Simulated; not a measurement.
# Ge2Ru2YbSnAuMg, PBE: a self-consistent calculation at fixed positions

Program: an electronic-structure code (development build), plane waves with its own PAW datasets. The cell is a stack of two films. It was generated, and needn't be a real material.

## Input

Lengths are in Å, energies in eV and positions fractional. Keys for the starting density, mixing and convergence are left out.

```yaml
crystal:
  lattice:
    - [4.409228, -0.009519, 0.010073]
    - [2.214682, -4.659299, 0.004743]
    - [0.019173, 0.000529, 8.403438]
  atoms:
    - { symbol: Ge, position: [0.908315, 0.65407, 0.270819] }
    - { symbol: Ge, position: [0.101279, 0.251946, 0.360003] }
    - { symbol: Ru, position: [0.282282, 0.848574, 0.152951] }
    - { symbol: Ru, position: [0.668387, 0.002005, 0.463299] }
    - { symbol: Yb, position: [0.573777, 0.205424, 0.085367] }
    - { symbol: Sn, position: [0.80837, 0.302021, 0.66367] }
    - { symbol: Au, position: [0.164904, 0.619503, 0.769145] }
    - { symbol: Mg, position: [0.528103, 0.913553, 0.838603] }
kpoints:
  mp_grid: { grid: [5, 4, 2], shift: [0.5, 0.0, 0.5] }
magnetization:
  spin_polarized: false
scf:
  occupations: { method: fermi_dirac }
  lower_state_search: "off"
hamiltonian:
  pseudopotentials: { kind: paw }
  xc: pbe
basis:
  ecutwfc: 420
```

## Result

- Free energy: -55236.6913 eV per cell, -6904.5864 eV per atom (its zero depends on the PAW datasets)
- Energy extrapolated to zero smearing: -55236.5568 eV per cell
- Valence electrons: 127
- k-points at the start of the run: 20
- Spin: not polarised

Electrons near each atom are the smooth valence density's integral over a sphere (radii in Å: Ge 1.40, Ru 1.40, Yb 1.40, Sn 1.40, Au 1.40, Mg 1.40). The spheres may overlap, only waves up to 11 Å⁻¹ are summed, and the values aren't ionic charges.

| Atom | Electrons |
|---|---|
| Ge 1 | 13.65 |
| Ge 2 | 13.51 |
| Ru 3 | 15.15 |
| Ru 4 | 15.15 |
| Yb 5 | 22.16 |
| Sn 6 | 12.29 |
| Au 7 | 17.84 |
| Mg 8 | 9.06 |

Long-wave Fourier components of the smooth valence density, as its integral over the cell times exp(-iG·r), in electrons:

| h k l | d, Å | Re | Im |
|---|---|---|---|
| 0 0 1 | 8.403 | 3.72 | -13.9 |
| 0 1 0 | 4.654 | 11.5 | -6.31 |
| 0 0 2 | 4.202 | -19.7 | -7.24 |
| 0 1 -1 | 4.072 | 7.74 | 16.6 |
| 0 1 1 | 4.071 | -4.18 | -7.95 |
| 1 1 0 | 3.991 | -7.77 | 20.5 |
| 1 0 0 | 3.978 | -3.85 | 4.92 |
| 1 1 1 | 3.611 | 7.07 | 20.0 |
| 1 0 1 | 3.601 | -20.1 | -11.4 |
| 1 1 -1 | 3.600 | 14.1 | -1.97 |
| 1 0 -1 | 3.590 | -22.4 | -10.0 |
| 0 1 -2 | 3.119 | 33.0 | -21.6 |
| 0 1 2 | 3.119 | 10.5 | -23.5 |
| 1 1 2 | 2.900 | 7.76 | -21.1 |

This state isn't known to be the ground state.
